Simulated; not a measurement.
# AgBr, a composed functional: a self-consistent calculation at fixed positions

Program: an electronic-structure code (development build), plane waves with its own PAW datasets. The cell is a known structure type with other elements put in, at an estimated volume. It was generated, and needn't be a real material.

## Input

Lengths are in Å, energies in eV and positions fractional. Keys for the starting density, mixing and convergence are left out.

```yaml
crystal:
  lattice:
    - [0.0, 3.067839, 3.067839]
    - [3.067839, 0.0, 3.067839]
    - [3.067839, 3.067839, 0.0]
  atoms:
    - { symbol: Ag, position: [0.0, 0.0, 0.0] }
    - { symbol: Br, position: [0.25, 0.25, 0.25] }
kpoints:
  mp_grid: { grid: [3, 3, 3], shift: [0, 0, 0] }
magnetization:
  spin_polarized: false
scf:
  occupations: { method: methfessel_paxton, width: 0.0218 }
hamiltonian:
  pseudopotentials: { kind: paw }
  xc:
    exchange: hjs_pbesol
    correlation: pbesol
    exx: { coeff: 0.208, omega: 0.264 }
basis:
  ecutwfc: 420
```

## Result

The hybrid ran on the mesh above. Its free energy and density were then corrected to a 5×5×5 mesh, by adding the change that a PBEsol run showed between the two meshes.

- Free energy: -10290.0743 eV per cell, -5145.0371 eV per atom (its zero depends on the PAW datasets)
- Valence electrons: 26
- k-points at the start of the run: 4
- Spin: not polarised

Electrons near each atom are the smooth valence density's integral over a sphere (radii in Å: Ag 1.40, Br 1.40). The spheres may overlap, only waves up to 11 Å⁻¹ are summed, and the values aren't ionic charges.

| Atom | Electrons |
|---|---|
| Ag 1 | 17.99 |
| Br 2 | 6.15 |

Long-wave Fourier components of the smooth valence density, as its integral over the cell times exp(-iG·r), in electrons:

| h k l | d, Å | Re | Im |
|---|---|---|---|
| 0 1 0 | 3.542 | 14.0 | -3.70 |
| 1 0 0 | 3.542 | 14.0 | -3.70 |
| 1 1 1 | 3.542 | 14.0 | 3.70 |
| 0 0 1 | 3.542 | 14.0 | -3.70 |
| 0 1 1 | 3.068 | 9.92 | 0.00 |
| 1 0 1 | 3.068 | 9.92 | 0.00 |
| 1 1 0 | 3.068 | 9.92 | 0.00 |
| 1 1 2 | 2.169 | 10.5 | 0.00 |
| 1 -1 0 | 2.169 | 10.5 | 0.00 |
| 0 1 -1 | 2.169 | 10.5 | 0.00 |
| 1 0 -1 | 2.169 | 10.5 | 0.00 |
| 1 2 1 | 2.169 | 10.5 | 0.00 |
| 2 1 1 | 2.169 | 10.5 | 0.00 |
| 0 2 1 | 1.850 | 7.53 | 0.42 |

This state isn't known to be the ground state.
